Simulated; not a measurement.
# Se2Ru2, a composed functional: a self-consistent calculation at fixed positions

Program: an electronic-structure code (development build), plane waves with its own PAW datasets. The cell is a known structure type with other elements put in, at an estimated volume. It was generated, and needn't be a real material.

## Input

Lengths are in Å, energies in eV and positions fractional. Keys for the starting density, mixing and convergence are left out.

```yaml
crystal:
  lattice:
    - [0.0, 4.12499707, 0.0]
    - [4.12499707, 0.0, 0.0]
    - [2.06249853, 2.06249853, -4.86699377]
  atoms:
    - { symbol: Se, position: [0.105, 0.105, 0.79] }
    - { symbol: Se, position: [0.895, 0.895, 0.21] }
    - { symbol: Ru, position: [0.355, 0.355, 0.29] }
    - { symbol: Ru, position: [0.645, 0.645, 0.71] }
kpoints:
  mp_grid: { grid: [5, 5, 4], shift: [0.0, 0.0, 0.0] }
magnetization:
  spin_polarized: false
scf:
  occupations: { method: cold, width: 0.0195 }
  lower_state_search: "off"
hamiltonian:
  pseudopotentials: { kind: paw }
  xc: { exchange: { slater: 0.53, rpw86: 0.47 }, correlation: pbe }
basis:
  ecutwfc: 420
```

## Result

- Free energy: -22450.0784 eV per cell, -5612.5196 eV per atom (its zero depends on the PAW datasets)
- Energy extrapolated to zero smearing: -22450.0784 eV per cell
- Valence electrons: 64
- k-points at the start of the run: 33
- Spin: not polarised

Electrons near each atom are the smooth valence density's integral over a sphere (radii in Å: Se 1.40, Ru 1.40). The spheres may overlap, only waves up to 11 Å⁻¹ are summed, and the values aren't ionic charges.

| Atom | Electrons |
|---|---|
| Se 1 | 15.37 |
| Se 2 | 15.37 |
| Ru 3 | 14.77 |
| Ru 4 | 14.77 |

Long-wave Fourier components of the smooth valence density, as its integral over the cell times exp(-iG·r), in electrons:

| h k l | d, Å | Re | Im |
|---|---|---|---|
| 0 0 1 | 4.867 | 0.25 | 0.00 |
| 0 1 0 | 3.798 | 5.27 | 0.00 |
| 1 0 0 | 3.798 | 5.27 | 0.00 |
| 0 1 1 | 3.798 | 5.27 | 0.00 |
| 1 0 1 | 3.798 | 5.27 | 0.00 |
| 1 -1 0 | 2.917 | 39.9 | 0.00 |
| 1 1 1 | 2.917 | 39.9 | 0.00 |
| 0 1 -1 | 2.550 | 7.27 | 0.00 |
| 1 0 -1 | 2.550 | 7.27 | 0.00 |
| 0 1 2 | 2.550 | 7.28 | 0.00 |
| 1 0 2 | 2.550 | 7.28 | 0.00 |
| 1 1 0 | 2.502 | 0.74 | 0.00 |
| 1 1 2 | 2.502 | 0.74 | 0.00 |
| 1 -1 1 | 2.502 | 0.74 | 0.00 |

This state isn't known to be the ground state.
